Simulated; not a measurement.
# Tm2Br2, PBEsol: a self-consistent calculation at fixed positions

Program: an electronic-structure code (development build), plane waves with its own PAW datasets. The cell is a known structure type with other elements put in, then strained and with its atoms displaced. It was generated, and needn't be a real material.

## Input

Lengths are in Å, energies in eV and positions fractional. Keys for the starting density, mixing and convergence are left out.

```yaml
crystal:
  lattice:
    - [3.683584, -0.020174, -0.04961]
    - [-1.859264, 3.190091, -0.045619]
    - [-1.980127, 0.852882, 9.491174]
  atoms:
    - { symbol: Tm, position: [0.220606, 0.796889, 0.611428] }
    - { symbol: Tm, position: [0.784472, 0.217528, 0.358241] }
    - { symbol: Br, position: [0.395646, 0.639002, 0.186366] }
    - { symbol: Br, position: [0.626529, 0.407702, 0.833017] }
kpoints:
  mp_grid: { grid: [6, 6, 2], shift: [0.0, 0.5, 0.5] }
magnetization:
  spin_polarized: false
scf:
  occupations: { method: fermi_dirac }
  lower_state_search: "off"
hamiltonian:
  pseudopotentials: { kind: paw }
  xc: pbesol
basis:
  ecutwfc: 420
```

## Result

- Free energy: -31067.8513 eV per cell, -7766.9628 eV per atom (its zero depends on the PAW datasets)
- Energy extrapolated to zero smearing: -31067.5100 eV per cell
- Valence electrons: 60
- k-points at the start of the run: 36
- Spin: not polarised

Electrons near each atom are the smooth valence density's integral over a sphere (radii in Å: Tm 1.40, Br 1.40). The spheres may overlap, only waves up to 11 Å⁻¹ are summed, and the values aren't ionic charges.

| Atom | Electrons |
|---|---|
| Tm 1 | 20.90 |
| Tm 2 | 21.11 |
| Br 3 | 6.24 |
| Br 4 | 6.09 |

Long-wave Fourier components of the smooth valence density, as its integral over the cell times exp(-iG·r), in electrons:

| h k l | d, Å | Re | Im |
|---|---|---|---|
| 0 0 1 | 9.480 | -24.8 | -3.21 |
| 0 0 2 | 4.740 | -6.53 | 0.75 |
| 1 -1 -1 | 3.183 | 5.06 | -1.45 |
| 0 1 0 | 3.174 | 3.31 | 0.30 |
| 0 0 3 | 3.160 | 16.5 | 7.79 |
| 1 0 0 | 3.134 | 1.73 | 0.25 |
| 1 0 -1 | 3.125 | -25.2 | 2.97 |
| 1 -1 0 | 3.123 | -28.2 | -0.78 |
| 0 1 1 | 3.071 | -26.0 | -1.72 |
| 0 1 -1 | 2.951 | 11.0 | -1.82 |
| 1 -1 -2 | 2.922 | 9.42 | -3.19 |
| 1 0 1 | 2.846 | 12.5 | 1.98 |
| 1 0 -2 | 2.825 | 34.1 | -5.86 |
| 1 -1 1 | 2.789 | 32.9 | 3.66 |

This state isn't known to be the ground state.
